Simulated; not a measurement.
# As2Ca2Be2, r2SCAN: a self-consistent calculation at fixed positions

Program: an electronic-structure code (development build), plane waves with its own PAW datasets. The cell is a known structure type with other elements put in, at an estimated volume. It was generated, and needn't be a real material.

## Input

Lengths are in Å, energies in eV and positions fractional. Keys for the starting density, mixing and convergence are left out.

```yaml
crystal:
  lattice:
    - [4.182463, 0.0, 0.0]
    - [0.0, 4.182463, 0.0]
    - [0.0, 0.0, 6.938047]
  atoms:
    - { symbol: As, position: [0.0, 0.5, 0.7783] }
    - { symbol: As, position: [0.5, 0.0, 0.2217] }
    - { symbol: Ca, position: [0.0, 0.5, 0.353] }
    - { symbol: Ca, position: [0.5, 0.0, 0.647] }
    - { symbol: Be, position: [0.0, 0.0, 0.0] }
    - { symbol: Be, position: [0.5, 0.5, 0.0] }
kpoints:
  mp_grid: { grid: [4, 4, 3], shift: [0.0, 0.0, 0.5] }
magnetization:
  spin_polarized: false
scf:
  occupations: { method: fermi_dirac, width: 0.055 }
  lower_state_search: "off"
hamiltonian:
  pseudopotentials: { kind: paw }
  xc: r2scan
basis:
  ecutwfc: 500
```

## Result

- Free energy: -13561.5178 eV per cell, -2260.2530 eV per atom (its zero depends on the PAW datasets)
- Energy extrapolated to zero smearing: -13561.4944 eV per cell
- Valence electrons: 54
- k-points at the start of the run: 12
- Spin: not polarised

Electrons near each atom are the smooth valence density's integral over a sphere (radii in Å: As 1.40, Ca 1.40, Be 1.31). The spheres may overlap, only waves up to 11 Å⁻¹ are summed, and the values aren't ionic charges.

| Atom | Electrons |
|---|---|
| As 1 | 14.12 |
| As 2 | 14.12 |
| Ca 3 | 8.48 |
| Ca 4 | 8.48 |
| Be 5 | 1.49 |
| Be 6 | 1.49 |

Long-wave Fourier components of the smooth valence density, as its integral over the cell times exp(-iG·r), in electrons:

| h k l | d, Å | Re | Im |
|---|---|---|---|
| 0 0 1 | 6.938 | -2.52 | 0.00 |
| 0 1 1 | 3.582 | 0.00 | -11.9 |
| 0 1 -1 | 3.582 | 0.00 | 11.9 |
| 1 0 1 | 3.582 | 0.00 | 11.9 |
| 1 0 -1 | 3.582 | 0.00 | -11.9 |
| 0 0 2 | 3.469 | -22.7 | 0.00 |
| 1 1 0 | 2.957 | -30.0 | 0.00 |
| 1 -1 0 | 2.957 | -30.0 | 0.00 |
| 1 1 1 | 2.721 | 3.52 | 0.00 |
| 1 1 -1 | 2.721 | 3.52 | 0.00 |
| 1 -1 1 | 2.721 | 3.52 | 0.00 |
| 1 -1 -1 | 2.721 | 3.52 | 0.00 |
| 0 1 2 | 2.670 | 0.00 | -16.1 |
| 0 1 -2 | 2.670 | 0.00 | 16.1 |

This state isn't known to be the ground state.
